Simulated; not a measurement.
# Fe2, PBE: a self-consistent calculation at fixed positions

Program: an electronic-structure code (development build), plane waves with its own PAW datasets. The cell is a known structure type with other elements put in, at an estimated volume. It was generated, and needn't be a real material.

## Input

Lengths are in Å, energies in eV and positions fractional. Keys for the starting density, mixing and convergence are left out.

```yaml
crystal:
  lattice:
    - [2.59220734, -0.01062918, 0.0197423]
    - [0.09097852, 2.55967567, -0.00968161]
    - [-0.12684566, 0.00488657, 3.70510016]
  atoms:
    - { symbol: Fe, position: [0.021367904, 0.984263415, 0.002903901], spin: 3.73, spin_axis: [0.0, 0.0, 1.0] }
    - { symbol: Fe, position: [0.492134152, 0.531124516, 0.510449757], spin: 3.73, spin_axis: [0.86603, 0.0, -0.5] }
kpoints:
  mp_grid: { grid: [7, 7, 5], shift: [0.0, 0.0, 0.0] }
magnetization:
  noncollinear: true
  spin_orbit: false
scf:
  occupations: { method: fermi_dirac }
hamiltonian:
  pseudopotentials: { kind: paw }
  xc: pbe
basis:
  ecutwfc: 420
```

## Result

The moments were held by a constraint that the input above leaves out: spin_locking {"lock_directions": true}.

- Free energy: -8960.6151 eV per cell, -4480.3076 eV per atom (its zero depends on the PAW datasets)
- Energy extrapolated to zero smearing: -8960.5716 eV per cell
- Valence electrons: 32
- k-points at the start of the run: 123
- Spin: spinor wavefunctions
- Total spin moment of the cell: about (1.8, 0.0, 1.0) μB

Electrons near each atom are the smooth valence density's integral over a sphere (radii in Å: Fe 1.40). The spheres may overlap, only waves up to 11 Å⁻¹ are summed, and the values aren't ionic charges. The spin moments are the program's own, under a smooth weight round each atom that overlaps its neighbours', so an atom can show some of a neighbour's spin and they needn't add up to the total.

| Atom | Electrons | Spin moment (x, y, z), μB |
|---|---|---|
| Fe 1 | 15.81 | 0.01, 0.00, 2.03 |
| Fe 2 | 15.81 | 1.76, 0.00, -1.00 |

Long-wave Fourier components of the smooth valence density, as its integral over the cell times exp(-iG·r), in electrons:

| h k l | d, Å | Re | Im |
|---|---|---|---|
| 0 0 1 | 3.706 | 0.03 | 0.60 |
| 1 0 0 | 2.590 | -0.08 | -1.91 |
| 0 1 0 | 2.560 | 0.15 | 3.03 |
| 1 0 -1 | 2.150 | 17.7 | -0.01 |
| 0 1 -1 | 2.109 | 17.4 | -0.11 |
| 0 1 1 | 2.103 | 17.2 | -1.55 |
| 1 0 1 | 2.097 | 17.3 | -1.47 |
| 0 0 2 | 1.853 | 15.4 | -1.30 |
| 1 1 0 | 1.850 | 15.3 | -1.39 |
| 1 -1 0 | 1.793 | 14.4 | 0.09 |
| 1 1 -1 | 1.669 | 0.02 | 0.43 |
| 1 1 1 | 1.641 | 0.14 | 1.05 |
| 1 -1 -1 | 1.624 | 0.16 | -3.42 |
| 1 -1 1 | 1.604 | -0.10 | -2.77 |
